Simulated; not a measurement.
# Al2Se7P2, PBE: a self-consistent calculation at fixed positions

Program: an electronic-structure code (development build), plane waves with its own PAW datasets. The cell is a crystal's, with a point defect. It was generated, and needn't be a real material.

## Input

Lengths are in Å, energies in eV and positions fractional. Keys for the starting density, mixing and convergence are left out.

```yaml
crystal:
  lattice:
    - [5.763053, 0.002557, -0.014701]
    - [0.002585, 5.803508, 0.008458]
    - [-0.023715, 0.0135, 9.236972]
  atoms:
    - { symbol: Al, position: [0.464354, 0.953009, 0.475703] }
    - { symbol: Se, position: [0.204519, 0.260466, 0.105128] }
    - { symbol: Se, position: [0.806143, 0.734408, 0.124428] }
    - { symbol: Se, position: [0.18925, 0.786667, 0.876978] }
    - { symbol: Al, position: [0.007092, 0.017661, 0.014944] }
    - { symbol: Se, position: [0.734829, 0.76341, 0.596468] }
    - { symbol: Se, position: [0.220286, 0.133371, 0.645499] }
    - { symbol: Se, position: [0.721512, 0.235304, 0.339434] }
    - { symbol: Se, position: [0.251355, 0.782037, 0.351764] }
    - { symbol: P, position: [0.981844, 0.510379, 0.974452] }
    - { symbol: P, position: [0.969798, 0.009495, 0.49917] }
kpoints:
  mp_grid: { grid: [3, 3, 2], shift: [0.5, 0.0, 0.0] }
magnetization:
  spin_polarized: false
scf:
  occupations: { method: cold, width: 0.0404 }
  lower_state_search: "off"
hamiltonian:
  pseudopotentials: { kind: paw }
  xc: pbe
basis:
  ecutwfc: 420
```

## Result

- Free energy: -40868.3957 eV per cell, -3715.3087 eV per atom (its zero depends on the PAW datasets)
- Energy extrapolated to zero smearing: -40868.3957 eV per cell
- Valence electrons: 128
- k-points at the start of the run: 10
- Spin: not polarised

Electrons near each atom are the smooth valence density's integral over a sphere (radii in Å: Al 1.40, Se 1.40, P 1.39). The spheres may overlap, only waves up to 11 Å⁻¹ are summed, and the values aren't ionic charges.

| Atom | Electrons |
|---|---|
| Al 1 | 3.18 |
| Se 2 | 15.33 |
| Se 3 | 15.27 |
| Se 4 | 15.33 |
| Al 5 | 3.10 |
| Se 6 | 15.25 |
| Se 7 | 15.27 |
| Se 8 | 14.89 |
| Se 9 | 15.25 |
| P 10 | 4.88 |
| P 11 | 4.92 |

Long-wave Fourier components of the smooth valence density, as its integral over the cell times exp(-iG·r), in electrons:

| h k l | d, Å | Re | Im |
|---|---|---|---|
| 0 0 1 | 9.237 | -5.30 | -13.8 |
| 0 1 0 | 5.803 | 19.3 | 17.7 |
| 1 0 0 | 5.763 | 20.2 | -13.0 |
| 0 1 1 | 4.920 | -23.2 | 9.79 |
| 0 1 -1 | 4.908 | -6.13 | -4.75 |
| 1 0 -1 | 4.901 | 1.03 | -14.1 |
| 1 0 1 | 4.878 | 26.8 | -10.4 |
| 0 0 2 | 4.618 | 4.41 | -12.3 |
| 1 1 0 | 4.091 | -7.99 | -7.85 |
| 1 -1 0 | 4.088 | 11.1 | -16.2 |
| 1 -1 -1 | 3.746 | -0.43 | -15.6 |
| 1 1 -1 | 3.743 | -18.8 | 15.7 |
| 1 1 1 | 3.739 | -3.45 | -1.63 |
| 1 -1 1 | 3.730 | 9.36 | 10.4 |

This state isn't known to be the ground state.
